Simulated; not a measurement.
# BaLiFe4Se6, PBEsol: a self-consistent calculation at fixed positions

Program: an electronic-structure code (development build), plane waves with its own PAW datasets. The cell is a crystal's, with a point defect. It was generated, and needn't be a real material.

## Input

Lengths are in Å, energies in eV and positions fractional. Keys for the starting density, mixing and convergence are left out.

```yaml
crystal:
  lattice:
    - [4.443993, 5.596395, 0.039041]
    - [4.493951, -5.635508, -0.12672]
    - [0.052766, -0.078101, -5.287788]
  atoms:
    - { symbol: Ba, position: [0.714749, 0.304282, 0.76851] }
    - { symbol: Li, position: [0.281765, 0.687338, 0.253877] }
    - { symbol: Fe, position: [0.84996, 0.836397, 0.951956] }
    - { symbol: Fe, position: [0.154884, 0.110322, 0.493922] }
    - { symbol: Fe, position: [0.129321, 0.172696, 0.991237] }
    - { symbol: Fe, position: [0.826648, 0.844289, 0.492865] }
    - { symbol: Se, position: [0.581274, 0.840679, 0.742922] }
    - { symbol: Se, position: [0.439668, 0.180283, 0.263158] }
    - { symbol: Se, position: [0.797305, 0.573721, 0.162458] }
    - { symbol: Se, position: [0.18921, 0.406893, 0.786272] }
    - { symbol: Se, position: [0.139329, 0.886803, 0.731187] }
    - { symbol: Se, position: [0.899514, 0.109302, 0.321039] }
kpoints:
  mp_grid: { grid: [3, 3, 4], shift: [0.5, 0.5, 0.5] }
magnetization:
  spin_polarized: false
scf:
  occupations: { method: fermi_dirac }
  lower_state_search: "off"
hamiltonian:
  pseudopotentials: { kind: paw }
  xc: pbesol
basis:
  ecutwfc: 420
```

## Result

- Free energy: -56408.6510 eV per cell, -4700.7209 eV per atom (its zero depends on the PAW datasets)
- Energy extrapolated to zero smearing: -56408.4597 eV per cell
- Valence electrons: 173
- k-points at the start of the run: 18
- Spin: not polarised

Electrons near each atom are the smooth valence density's integral over a sphere (radii in Å: Ba 1.40, Li 1.40, Fe 1.40, Se 1.40). The spheres may overlap, only waves up to 11 Å⁻¹ are summed, and the values aren't ionic charges.

| Atom | Electrons |
|---|---|
| Ba 1 | 7.40 |
| Li 2 | 2.14 |
| Fe 3 | 16.21 |
| Fe 4 | 16.77 |
| Fe 5 | 16.34 |
| Fe 6 | 16.29 |
| Se 7 | 15.22 |
| Se 8 | 14.99 |
| Se 9 | 15.20 |
| Se 10 | 15.46 |
| Se 11 | 15.54 |
| Se 12 | 15.79 |

Long-wave Fourier components of the smooth valence density, as its integral over the cell times exp(-iG·r), in electrons:

| h k l | d, Å | Re | Im |
|---|---|---|---|
| 0 1 0 | 7.021 | 42.2 | -4.95 |
| 1 0 0 | 6.964 | 36.6 | 6.92 |
| 1 -1 0 | 5.614 | 55.3 | -2.73 |
| 0 0 1 | 5.285 | 1.13 | 11.2 |
| 1 1 0 | 4.468 | -24.9 | -4.35 |
| 0 1 1 | 4.293 | -42.1 | 2.55 |
| 1 0 -1 | 4.216 | -16.0 | -0.24 |
| 1 0 1 | 4.204 | 19.9 | 4.84 |
| 0 1 -1 | 4.156 | 2.15 | -1.84 |
| 1 -1 -1 | 3.906 | 19.8 | -1.33 |
| 1 -1 1 | 3.793 | -20.8 | -4.00 |
| 0 2 0 | 3.510 | -16.5 | 4.70 |
| 2 0 0 | 3.482 | -23.7 | -7.01 |
| 1 -2 0 | 3.462 | 24.0 | -0.65 |

This state isn't known to be the ground state.
